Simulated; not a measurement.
# Ge4Ni2Tb2, r2SCAN: a self-consistent calculation at fixed positions

Program: an electronic-structure code (development build), plane waves with its own PAW datasets. The cell matches entry 1539635 of the Crystallography Open Database, at 0.974 times its volume per atom.

## Input

Lengths are in Å, energies in eV and positions fractional. Keys for the starting density, mixing and convergence are left out.

```yaml
crystal:
  lattice:
    - [2.04083683, 8.12716932, 0.0]
    - [2.04083683, -8.12716932, 0.0]
    - [0.0, 0.0, -4.00535291]
  atoms:
    - { symbol: Ge, position: [0.4508, 0.5492, 0.75], spin: 0.0 }
    - { symbol: Ge, position: [0.5492, 0.4508, 0.25], spin: 0.0 }
    - { symbol: Ge, position: [0.7482, 0.2518, 0.75], spin: 0.0 }
    - { symbol: Ge, position: [0.2518, 0.7482, 0.25], spin: 0.0 }
    - { symbol: Ni, position: [0.3167, 0.6833, 0.75], spin: 2.0 }
    - { symbol: Ni, position: [0.6833, 0.3167, 0.25], spin: -2.0 }
    - { symbol: Tb, position: [0.105, 0.895, 0.75], spin: 6.0 }
    - { symbol: Tb, position: [0.895, 0.105, 0.25], spin: -6.0 }
kpoints:
  mp_grid: { grid: [5, 5, 5], shift: [0.0, 0.0, 0.0] }
magnetization:
  spin_polarized: true
scf:
  occupations: { method: fermi_dirac, width: 0.0993 }
hamiltonian:
  pseudopotentials: { kind: paw }
  xc: r2scan
basis:
  ecutwfc: 500
```

## Result

- Free energy: -48821.6127 eV per cell, -6102.7016 eV per atom (its zero depends on the PAW datasets)
- Energy extrapolated to zero smearing: -48821.5602 eV per cell
- Valence electrons: 130
- k-points at the start of the run: 27
- Spin: collinear
- Total spin moment of the cell: about 0.0 μB

Electrons near each atom are the smooth valence density's integral over a sphere (radii in Å: Ge 1.40, Ni 1.38, Tb 1.40). The spheres may overlap, only waves up to 11 Å⁻¹ are summed, and the values aren't ionic charges. The spin moments are the program's own, from other spheres that don't overlap.

| Atom | Electrons | Spin moment, μB |
|---|---|---|
| Ge 1 | 13.29 | 0.01 |
| Ge 2 | 13.29 | -0.01 |
| Ge 3 | 13.40 | 0.00 |
| Ge 4 | 13.40 | 0.00 |
| Ni 5 | 18.34 | -0.01 |
| Ni 6 | 18.34 | 0.01 |
| Tb 7 | 16.77 | 6.00 |
| Tb 8 | 16.77 | -6.00 |

Long-wave Fourier components of the smooth valence density, as its integral over the cell times exp(-iG·r), in electrons:

| h k l | d, Å | Re | Im |
|---|---|---|---|
| 1 -1 0 | 8.127 | -19.3 | 0.00 |
| 2 -2 0 | 4.064 | 1.92 | 0.00 |
| 0 1 0 | 3.959 | -12.0 | 0.00 |
| 1 0 0 | 3.959 | -12.0 | 0.00 |
| 1 -1 1 | 3.593 | -8.67 | 0.00 |
| 1 -1 -1 | 3.593 | 8.67 | 0.00 |
| 1 -2 0 | 3.260 | 5.91 | 0.00 |
| 2 -1 0 | 3.260 | 5.91 | 0.00 |
| 2 -2 1 | 2.853 | 18.4 | 0.00 |
| 2 -2 -1 | 2.853 | -18.4 | 0.00 |
| 0 1 1 | 2.816 | -24.5 | 0.00 |
| 0 1 -1 | 2.816 | 24.5 | 0.00 |
| 1 0 1 | 2.816 | 24.5 | 0.00 |
| 1 0 -1 | 2.816 | -24.5 | 0.00 |

This state isn't known to be the ground state. An open f shell has many self-consistent states, and a run often ends in a higher one.
